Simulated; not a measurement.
# Ca2Ir2O6Ge, a composed functional: a self-consistent calculation at fixed positions

Program: an electronic-structure code (development build), plane waves with its own PAW datasets. The cell is a crystal's, with a point defect. It was generated, and needn't be a real material.

## Input

Lengths are in Å, energies in eV and positions fractional. Keys for the starting density, mixing and convergence are left out.

```yaml
crystal:
  lattice:
    - [3.309487, -8.0e-06, 0.006175]
    - [1.654756, -5.204739, 0.000905]
    - [-0.014371, -0.003224, -7.687095]
  atoms:
    - { symbol: Ca, position: [0.242821, 0.508235, 0.017362] }
    - { symbol: Ca, position: [0.787176, 0.486007, 0.52725] }
    - { symbol: Ir, position: [0.029621, 0.984627, 0.773423] }
    - { symbol: Ir, position: [0.987166, 0.99592, 0.25843] }
    - { symbol: O, position: [0.866826, 0.156619, 0.013771] }
    - { symbol: O, position: [0.078884, 0.858525, 0.508202] }
    - { symbol: O, position: [0.605765, 0.757276, 0.829401] }
    - { symbol: O, position: [0.36902, 0.267215, 0.328383] }
    - { symbol: O, position: [0.624813, 0.756686, 0.20601] }
    - { symbol: O, position: [0.362773, 0.270555, 0.721921] }
    - { symbol: Ge, position: [0.399466, 0.993037, 0.015714] }
kpoints:
  mp_grid: { grid: [6, 4, 3], shift: [0.0, 0.0, 0.0] }
magnetization:
  spin_polarized: false
scf:
  occupations: { method: fermi_dirac }
  lower_state_search: "off"
hamiltonian:
  pseudopotentials: { kind: paw }
  xc: { exchange: { rpw86: 0.13, slater: 0.87 }, correlation: lyp }
total_charge: -2
basis:
  ecutwfc: 420
```

## Result

- Free energy: -34235.1205 eV per cell, -3112.2837 eV per atom (its zero depends on the PAW datasets)
- Energy extrapolated to zero smearing: -34235.0031 eV per cell
- Valence electrons: 106
- k-points at the start of the run: 38
- Spin: not polarised

Electrons near each atom are the smooth valence density's integral over a sphere (radii in Å: Ca 1.40, Ir 1.40, O 0.95, Ge 1.40). The spheres may overlap, only waves up to 11 Å⁻¹ are summed, and the values aren't ionic charges.

| Atom | Electrons |
|---|---|
| Ca 1 | 8.80 |
| Ca 2 | 8.59 |
| Ir 3 | 16.57 |
| Ir 4 | 16.52 |
| O 5 | 5.97 |
| O 6 | 5.65 |
| O 7 | 5.77 |
| O 8 | 5.59 |
| O 9 | 5.73 |
| O 10 | 5.60 |
| Ge 11 | 15.30 |

Long-wave Fourier components of the smooth valence density, as its integral over the cell times exp(-iG·r), in electrons:

| h k l | d, Å | Re | Im |
|---|---|---|---|
| 0 0 1 | 7.687 | 15.0 | -0.96 |
| 0 1 0 | 5.205 | 29.9 | 1.65 |
| 0 1 1 | 4.311 | 12.2 | -1.40 |
| 0 1 -1 | 4.308 | 12.8 | 2.52 |
| 0 0 2 | 3.844 | -4.49 | 1.57 |
| 1 1 0 | 3.154 | 8.51 | -4.45 |
| 1 0 0 | 3.154 | 8.40 | -7.00 |
| 0 1 2 | 3.093 | -15.2 | 3.70 |
| 0 1 -2 | 3.091 | -15.5 | -5.05 |
| 1 0 -1 | 2.922 | -11.1 | -7.63 |
| 1 1 -1 | 2.921 | -8.06 | -2.74 |
| 1 1 1 | 2.914 | -3.20 | -1.55 |
| 1 0 1 | 2.914 | -7.22 | -6.68 |
| 0 2 0 | 2.602 | 17.3 | 6.05 |

This state isn't known to be the ground state.
